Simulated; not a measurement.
# HfNi2Sn, PBE0: a self-consistent calculation at fixed positions

Program: an electronic-structure code (development build), plane waves with its own PAW datasets. The cell is strained, with displaced atoms. It was generated, and needn't be a real material.

## Input

Lengths are in Å, energies in eV and positions fractional. Keys for the starting density, mixing and convergence are left out.

```yaml
crystal:
  lattice:
    - [0.025427, 3.239887, 3.263715]
    - [3.199359, 0.049693, 3.23945]
    - [3.182349, 3.198611, 0.066703]
  atoms:
    - { symbol: Hf, position: [0.416977, 0.587992, 0.473794] }
    - { symbol: Ni, position: [0.317581, 0.307441, 0.149934], spin: 2.0 }
    - { symbol: Ni, position: [0.739765, 0.728323, 0.765887], spin: 2.0 }
    - { symbol: Sn, position: [0.944373, 0.081974, 0.949562] }
kpoints:
  mp_grid: { grid: [3, 3, 3], shift: [0, 0, 0] }
magnetization:
  spin_polarized: true
scf:
  occupations: { method: fermi_dirac }
hamiltonian:
  pseudopotentials: { kind: paw }
  xc: pbe0
basis:
  ecutwfc: 420
```

## Result

The hybrid ran on the mesh above. Its free energy and density were then corrected to a 5×5×5 mesh, by adding the change that a PBE run showed between the two meshes.

- Free energy: -33423.7561 eV per cell, -8355.9390 eV per atom (its zero depends on the PAW datasets)
- Valence electrons: 76
- k-points at the start of the run: 14
- Spin: collinear
- Total spin moment of the cell: about 0.1 μB

Electrons near each atom are the smooth valence density's integral over a sphere (radii in Å: Hf 1.40, Ni 1.38, Sn 1.40). The spheres may overlap, only waves up to 11 Å⁻¹ are summed, and the values aren't ionic charges. The spin moments are the program's own, from other spheres that don't overlap.

| Atom | Electrons | Spin moment, μB |
|---|---|---|
| Hf 1 | 23.97 | 0.00 |
| Ni 2 | 17.94 | 0.02 |
| Ni 3 | 17.90 | 0.05 |
| Sn 4 | 12.48 | 0.00 |

Long-wave Fourier components of the smooth valence density, as the integral over the cell of the density times exp(-iG·r), in electrons:

| h k l | d, Å | Re | Im |
|---|---|---|---|
| 1 1 1 | 3.745 | -6.06 | -1.27 |
| 1 0 0 | 3.706 | -15.1 | -5.19 |
| 0 1 0 | 3.669 | -15.6 | 6.37 |
| 0 0 1 | 3.643 | 0.16 | 2.57 |
| 1 1 0 | 3.217 | 2.74 | 5.24 |
| 1 0 1 | 3.193 | -7.28 | 14.5 |
| 0 1 1 | 3.178 | -2.66 | -12.8 |
| 2 1 1 | 2.299 | 37.9 | 6.96 |
| 1 2 1 | 2.276 | 39.8 | -10.8 |
| 1 1 2 | 2.255 | 40.3 | 12.0 |
| 1 -1 0 | 2.250 | 33.5 | 15.1 |
| 1 0 -1 | 2.246 | 35.8 | -3.18 |
| 0 1 -1 | 2.235 | 31.7 | -20.3 |
| 2 2 1 | 1.959 | -18.2 | 2.54 |

This state isn't known to be the ground state. The atoms' spin moments are those before the correction to the finer mesh.
